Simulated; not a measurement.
# CaMg3, r2SCAN: a self-consistent calculation at fixed positions

Program: an electronic-structure code (development build), plane waves with its own PAW datasets. The cell is a known structure type with other elements put in, at an estimated volume. It was generated, and needn't be a real material.

## Input

Lengths are in Å, energies in eV and positions fractional. Keys for the starting density, mixing and convergence are left out.

```yaml
crystal:
  lattice:
    - [4.147266, 0.0, 0.0]
    - [0.0, 4.147266, 0.0]
    - [0.0, 0.0, 4.147266]
  atoms:
    - { symbol: Ca, position: [0.0, 0.0, 0.0] }
    - { symbol: Mg, position: [0.0, 0.5, 0.5] }
    - { symbol: Mg, position: [0.5, 0.0, 0.5] }
    - { symbol: Mg, position: [0.5, 0.5, 0.0] }
kpoints:
  mp_grid: { grid: [4, 4, 4], shift: [0.5, 0.5, 0.5] }
magnetization:
  spin_polarized: false
scf:
  occupations: { method: fermi_dirac, width: 0.0763 }
  lower_state_search: "off"
hamiltonian:
  pseudopotentials: { kind: paw }
  xc: r2scan
basis:
  ecutwfc: 500
```

## Result

- Free energy: -7598.6046 eV per cell, -1899.6512 eV per atom (its zero depends on the PAW datasets)
- Energy extrapolated to zero smearing: -7598.5750 eV per cell
- Valence electrons: 40
- k-points at the start of the run: 4
- Spin: not polarised

Electrons near each atom are the smooth valence density's integral over a sphere (radii in Å: Ca 1.40, Mg 1.40). The spheres may overlap, only waves up to 11 Å⁻¹ are summed, and the values aren't ionic charges.

| Atom | Electrons |
|---|---|
| Ca 1 | 8.81 |
| Mg 2 | 9.21 |
| Mg 3 | 9.21 |
| Mg 4 | 9.21 |

Long-wave Fourier components of the smooth valence density, as its integral over the cell times exp(-iG·r), in electrons:

| h k l | d, Å | Re | Im |
|---|---|---|---|
| 0 0 1 | 4.147 | -0.98 | 0.00 |
| 0 1 0 | 4.147 | -0.98 | 0.00 |
| 1 0 0 | 4.147 | -0.98 | 0.00 |
| 0 1 1 | 2.933 | -1.56 | 0.00 |
| 0 1 -1 | 2.933 | -1.56 | 0.00 |
| 1 0 1 | 2.933 | -1.56 | 0.00 |
| 1 0 -1 | 2.933 | -1.56 | 0.00 |
| 1 1 0 | 2.933 | -1.56 | 0.00 |
| 1 -1 0 | 2.933 | -1.56 | 0.00 |
| 1 1 1 | 2.394 | 23.5 | 0.00 |
| 1 1 -1 | 2.394 | 23.5 | 0.00 |
| 1 -1 1 | 2.394 | 23.5 | 0.00 |
| 1 -1 -1 | 2.394 | 23.5 | 0.00 |
| 0 0 2 | 2.074 | 21.5 | 0.00 |

This state isn't known to be the ground state.
